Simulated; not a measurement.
# Sn2H2Ga, r2SCAN: a self-consistent calculation at fixed positions

Program: an electronic-structure code (development build), plane waves with its own PAW datasets. The cell is a known structure type with other elements put in, at an estimated volume, with no exact symmetry. It was generated, and needn't be a real material.

## Input

Lengths are in Å, energies in eV and positions fractional. Keys for the starting density, mixing and convergence are left out.

```yaml
crystal:
  lattice:
    - [2.14695561, 3.72887092, 0.00542623]
    - [-2.17574016, 3.74548943, -0.00123509]
    - [0.00712534, 0.00258841, 4.62331446]
  atoms:
    - { symbol: Sn, position: [0.336549, 0.333101, 0.46561] }
    - { symbol: Sn, position: [0.667376, 0.662892, 0.525643] }
    - { symbol: H, position: [0.336814, 0.329843, 0.107514] }
    - { symbol: H, position: [0.662273, 0.665114, 0.892016] }
    - { symbol: Ga, position: [0.999941, 0.001535, 0.996927] }
kpoints:
  mp_grid: { grid: [5, 5, 4], shift: [0.5, 0.0, 0.5] }
magnetization:
  spin_polarized: false
scf:
  occupations: { method: fermi_dirac }
  lower_state_search: "off"
hamiltonian:
  pseudopotentials: { kind: paw }
  xc: r2scan
basis:
  ecutwfc: 500
```

## Result

- Free energy: -15895.1708 eV per cell, -3179.0342 eV per atom (its zero depends on the PAW datasets)
- Energy extrapolated to zero smearing: -15895.1487 eV per cell
- Valence electrons: 43
- k-points at the start of the run: 50
- Spin: not polarised

Electrons near each atom are the smooth valence density's integral over a sphere (radii in Å: Sn 1.40, H 0.66, Ga 1.40). The spheres may overlap, only waves up to 11 Å⁻¹ are summed, and the values aren't ionic charges.

| Atom | Electrons |
|---|---|
| Sn 1 | 12.82 |
| Sn 2 | 12.79 |
| H 3 | 0.71 |
| H 4 | 0.69 |
| Ga 5 | 11.69 |

Long-wave Fourier components of the smooth valence density, as its integral over the cell times exp(-iG·r), in electrons:

| h k l | d, Å | Re | Im |
|---|---|---|---|
| 0 0 1 | 4.623 | -9.09 | -0.37 |
| 0 1 0 | 3.754 | -0.52 | -0.23 |
| 1 1 0 | 3.737 | 0.00 | -0.11 |
| 1 0 0 | 3.729 | -0.51 | 0.12 |
| 0 1 -1 | 2.917 | 19.7 | -0.41 |
| 0 1 1 | 2.912 | 13.0 | 0.28 |
| 1 1 1 | 2.908 | 19.3 | 0.38 |
| 1 0 1 | 2.907 | 12.9 | 0.25 |
| 1 1 -1 | 2.905 | 12.6 | -0.41 |
| 1 0 -1 | 2.898 | 19.5 | -0.58 |
| 0 0 2 | 2.312 | 19.6 | 0.94 |
| 1 2 0 | 2.166 | 20.0 | 0.05 |
| 1 -1 0 | 2.161 | 19.9 | -0.23 |
| 2 1 0 | 2.151 | 19.8 | -0.18 |

This state isn't known to be the ground state.
